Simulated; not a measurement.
# Cu2TmGe2, a composed functional: a self-consistent calculation at fixed positions

Program: an electronic-structure code (development build), plane waves with its own PAW datasets. The cell is a slab in vacuum. It was generated, and needn't be a real material.

## Input

Lengths are in Å, energies in eV and positions fractional. Keys for the starting density, mixing and convergence are left out.

```yaml
crystal:
  lattice:
    - [4.038606, 0.0, 0.0]
    - [2.031024, 5.613518, 0.0]
    - [0.0, 0.0, 19.78621508]
  atoms:
    - { symbol: Cu, position: [0.338109, 0.313131, 0.45043956] }
    - { symbol: Cu, position: [0.548482, 0.892646, 0.49768925] }
    - { symbol: Tm, position: [0.888998, 0.246268, 0.57040799] }
    - { symbol: Ge, position: [0.197828, 0.656017, 0.53019105] }
    - { symbol: Ge, position: [0.759612, 0.528092, 0.42959202] }
kpoints:
  mp_grid: { grid: [5, 3, 1], shift: [0.5, 0.5, 0.0] }
magnetization:
  spin_polarized: false
scf:
  occupations: { method: fermi_dirac }
  lower_state_search: "off"
hamiltonian:
  pseudopotentials: { kind: paw }
  xc: { exchange: pbe, correlation: lda }
efield:
  axis: 3
  dipole_correction: true
basis:
  ecutwfc: 420
```

## Result

- Free energy: -34966.7800 eV per cell, -6993.3560 eV per atom (its zero depends on the PAW datasets)
- Energy extrapolated to zero smearing: -34966.5500 eV per cell
- Valence electrons: 89
- k-points at the start of the run: 8
- Spin: not polarised

Electrons near each atom are the smooth valence density's integral over a sphere (radii in Å: Cu 1.40, Tm 1.40, Ge 1.40). The spheres may overlap, only waves up to 11 Å⁻¹ are summed, and the values aren't ionic charges.

| Atom | Electrons |
|---|---|
| Cu 1 | 18.61 |
| Cu 2 | 18.56 |
| Tm 3 | 20.84 |
| Ge 4 | 12.92 |
| Ge 5 | 12.88 |

Long-wave Fourier components of the smooth valence density, as the integral over the cell of the density times exp(-iG·r), in electrons:

| h k l | d, Å | Re | Im |
|---|---|---|---|
| 0 0 1 | 19.786 | -83.5 | 0.29 |
| 0 0 2 | 9.893 | 68.4 | -0.21 |
| 0 0 3 | 6.595 | -47.4 | -0.37 |
| 0 1 0 | 5.614 | -11.7 | -12.7 |
| 0 1 1 | 5.400 | 12.6 | 16.2 |
| 0 1 -1 | 5.400 | 7.30 | 4.52 |
| 0 0 4 | 4.947 | 25.1 | 1.37 |
| 0 1 2 | 4.882 | -9.29 | -14.2 |
| 0 1 -2 | 4.882 | -1.35 | 6.36 |
| 0 1 3 | 4.275 | 1.85 | 7.28 |
| 0 1 -3 | 4.275 | -4.17 | -17.4 |
| 0 0 5 | 3.957 | -5.44 | -2.51 |
| 1 1 0 | 3.803 | -8.39 | -7.96 |
| 1 0 0 | 3.798 | -5.87 | 3.03 |

This state isn't known to be the ground state. Spin polarisation was switched off, and a magnetic state may lie much lower.
